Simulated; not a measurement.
# TmPd3, r2SCAN: a self-consistent calculation at fixed positions

Program: an electronic-structure code (development build), plane waves with its own PAW datasets. The cell is a known structure type with other elements put in, then strained and with its atoms displaced. It was generated, and needn't be a real material.

## Input

Lengths are in Å, energies in eV and positions fractional. Keys for the starting density, mixing and convergence are left out.

```yaml
crystal:
  lattice:
    - [4.056075, 0.004509, -0.009613]
    - [0.004509, 4.038704, 0.038068]
    - [-0.009613, 0.038068, 4.04576]
  atoms:
    - { symbol: Tm, position: [0.02714, 0.993629, 0.982217] }
    - { symbol: Pd, position: [0.025352, 0.510721, 0.480027] }
    - { symbol: Pd, position: [0.505293, 0.01356, 0.499126] }
    - { symbol: Pd, position: [0.539876, 0.487348, 0.973174] }
kpoints:
  mp_grid: { grid: [5, 5, 5], shift: [0.5, 0.0, 0.5] }
magnetization:
  spin_polarized: true
scf:
  occupations: { method: fermi_dirac }
hamiltonian:
  pseudopotentials: { kind: paw }
  xc: r2scan
basis:
  ecutwfc: 500
```

## Result

- Free energy: -33883.3862 eV per cell, -8470.8465 eV per atom (its zero depends on the PAW datasets)
- Energy extrapolated to zero smearing: -33883.3459 eV per cell
- Valence electrons: 77
- k-points at the start of the run: 63
- Spin: collinear
- Total spin moment of the cell: about 1.9 μB

Electrons near each atom are the smooth valence density's integral over a sphere (radii in Å: Tm 1.40, Pd 1.40). The spheres may overlap, only waves up to 11 Å⁻¹ are summed, and the values aren't ionic charges. The spin moments are the program's own, from other spheres that don't overlap.

| Atom | Electrons | Spin moment, μB |
|---|---|---|
| Tm 1 | 20.96 | 1.81 |
| Pd 2 | 17.39 | 0.01 |
| Pd 3 | 17.42 | 0.02 |
| Pd 4 | 17.40 | 0.01 |

Long-wave Fourier components of the smooth valence density, as its integral over the cell times exp(-iG·r), in electrons:

| h k l | d, Å | Re | Im |
|---|---|---|---|
| 1 0 0 | 4.056 | 4.02 | -1.35 |
| 0 0 1 | 4.045 | 3.81 | 2.54 |
| 0 1 0 | 4.038 | 4.03 | -0.64 |
| 0 1 1 | 2.885 | 4.14 | 1.09 |
| 1 0 -1 | 2.871 | 4.77 | 3.09 |
| 1 1 0 | 2.865 | 4.03 | -0.04 |
| 1 -1 0 | 2.858 | 3.08 | -6.39 |
| 1 0 1 | 2.857 | 3.96 | 0.10 |
| 0 1 -1 | 2.831 | 3.80 | -1.24 |
| 1 -1 -1 | 2.353 | 38.8 | -10.2 |
| 1 1 1 | 2.349 | 40.7 | -2.24 |
| 1 1 -1 | 2.327 | 38.8 | -10.4 |
| 1 -1 1 | 2.316 | 40.0 | -1.93 |
| 2 0 0 | 2.028 | 32.4 | -10.4 |

This state isn't known to be the ground state. An open f shell has many self-consistent states, and a run often ends in a higher one.
